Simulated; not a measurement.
# SnMnF6, r2SCAN: a self-consistent calculation at fixed positions

Program: an electronic-structure code (development build), plane waves with its own PAW datasets. The cell matches entry 1537431 of the Crystallography Open Database, at 0.974 times its volume per atom.

## Input

Lengths are in Å, energies in eV and positions fractional. Keys for the starting density, mixing and convergence are left out.

```yaml
crystal:
  lattice:
    - [2.68148408, 1.5481531, 4.67103623]
    - [-2.68148408, 1.5481531, 4.67103623]
    - [0.0, -3.0963062, 4.67103623]
  atoms:
    - { symbol: Sn, position: [0.0, 0.0, 0.0] }
    - { symbol: Mn, position: [0.5, 0.5, 0.5] }
    - { symbol: F, position: [0.421, 0.809, 0.019] }
    - { symbol: F, position: [0.019, 0.421, 0.809] }
    - { symbol: F, position: [0.809, 0.019, 0.421] }
    - { symbol: F, position: [0.579, 0.191, 0.981] }
    - { symbol: F, position: [0.981, 0.579, 0.191] }
    - { symbol: F, position: [0.191, 0.981, 0.579] }
kpoints:
  mp_grid: { grid: [4, 4, 4], shift: [0.5, 0.5, 0.5] }
magnetization:
  spin_polarized: true
scf:
  occupations: { method: fermi_dirac }
hamiltonian:
  pseudopotentials: { kind: paw }
  xc: r2scan
basis:
  ecutwfc: 500
```

## Result

- Free energy: -14804.3329 eV per cell, -1850.5416 eV per atom (its zero depends on the PAW datasets)
- Energy extrapolated to zero smearing: -14804.3329 eV per cell
- Valence electrons: 71
- k-points at the start of the run: 12
- Spin: collinear
- Total spin moment of the cell: about 5.0 μB

Electrons near each atom are the smooth valence density's integral over a sphere (radii in Å: Sn 1.40, Mn 1.40, F 0.96). The spheres may overlap, only waves up to 11 Å⁻¹ are summed, and the values aren't ionic charges. The spin moments are the program's own, from other spheres that don't overlap.

| Atom | Electrons | Spin moment, μB |
|---|---|---|
| Sn 1 | 12.48 | 0.00 |
| Mn 2 | 13.31 | 4.55 |
| F 3 | 6.71 | 0.01 |
| F 4 | 6.71 | 0.01 |
| F 5 | 6.71 | 0.01 |
| F 6 | 6.71 | 0.01 |
| F 7 | 6.71 | 0.01 |
| F 8 | 6.71 | 0.01 |

Long-wave Fourier components of the smooth valence density, as its integral over the cell times exp(-iG·r), in electrons:

| h k l | d, Å | Re | Im |
|---|---|---|---|
| 1 1 1 | 4.671 | -1.56 | 0.00 |
| 0 1 0 | 4.409 | 4.19 | 0.00 |
| 1 0 0 | 4.409 | 4.19 | 0.00 |
| 0 0 1 | 4.409 | 4.19 | 0.00 |
| 0 1 1 | 3.871 | 16.8 | 0.00 |
| 1 1 0 | 3.871 | 16.8 | 0.00 |
| 1 0 1 | 3.871 | 16.8 | 0.00 |
| 1 2 1 | 2.797 | 21.0 | 0.00 |
| 1 1 2 | 2.797 | 21.0 | 0.00 |
| 2 1 1 | 2.797 | 21.0 | 0.00 |
| 0 1 -1 | 2.682 | 3.21 | 0.00 |
| 1 0 -1 | 2.682 | 3.21 | 0.00 |
| 1 -1 0 | 2.682 | 3.21 | 0.00 |
| 1 2 2 | 2.400 | -6.98 | 0.00 |

This state isn't known to be the ground state.
